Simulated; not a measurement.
# RuF4, BLYP: a self-consistent calculation at fixed positions

Program: an electronic-structure code (development build), plane waves with its own PAW datasets. The system is an isolated atom, molecule or cluster in a periodic box.

## Input

Lengths are in Å, energies in eV and positions fractional. Keys for the starting density, mixing and convergence are left out.

```yaml
crystal:
  lattice:
    - [14.438282, 0.0, 0.0]
    - [0.0, 14.583169, 0.0]
    - [0.0, 0.0, 14.471851]
  atoms:
    - { symbol: Ru, position: [0.510030342, 0.513961036, 0.516135476] }
    - { symbol: F, position: [0.406141536, 0.597893563, 0.517793696] }
    - { symbol: F, position: [0.467121996, 0.402106437, 0.559740476] }
    - { symbol: F, position: [0.593858464, 0.562436845, 0.594800552] }
    - { symbol: F, position: [0.55649087, 0.499134778, 0.405199448] }
kpoints:
  mp_grid: { grid: [1, 1, 1], shift: [0.0, 0.0, 0.0] }
magnetization:
  spin_polarized: false
scf:
  occupations: { method: fermi_dirac }
  lower_state_search: "off"
hamiltonian:
  pseudopotentials: { kind: paw }
  xc: blyp
basis:
  ecutwfc: 420
```

## Result

- Free energy: -9131.6044 eV per cell, -1826.3209 eV per atom (its zero depends on the PAW datasets)
- Energy extrapolated to zero smearing: -9131.5971 eV per cell
- Valence electrons: 44
- k-points at the start of the run: 1
- Spin: not polarised

Electrons near each atom are the smooth valence density's integral over a sphere (radii in Å: Ru 1.40, F 0.96). The spheres may overlap, only waves up to 11 Å⁻¹ are summed, and the values aren't ionic charges.

| Atom | Electrons |
|---|---|
| Ru 1 | 15.91 |
| F 2 | 6.61 |
| F 3 | 6.65 |
| F 4 | 6.69 |
| F 5 | 6.73 |

Long-wave Fourier components of the smooth valence density, as its integral over the cell times exp(-iG·r), in electrons:

| h k l | d, Å | Re | Im |
|---|---|---|---|
| 0 1 0 | 14.583 | -40.1 | 3.99 |
| 0 0 1 | 14.472 | -40.2 | 4.93 |
| 1 0 0 | 14.438 | -40.2 | 1.89 |
| 0 1 1 | 10.272 | 35.9 | -7.66 |
| 0 1 -1 | 10.272 | 37.2 | 0.20 |
| 1 1 0 | 10.260 | 36.6 | -5.42 |
| 1 -1 0 | 10.260 | 36.8 | 0.32 |
| 1 0 1 | 10.221 | 36.9 | -5.13 |
| 1 0 -1 | 10.221 | 36.8 | 3.35 |
| 1 1 1 | 8.370 | -33.5 | 6.71 |
| 1 1 -1 | 8.370 | -34.0 | 1.83 |
| 1 -1 1 | 8.370 | -33.8 | 3.12 |
| 1 -1 -1 | 8.370 | -33.1 | -5.36 |
| 0 2 0 | 7.292 | 29.9 | -7.20 |

This state isn't known to be the ground state.
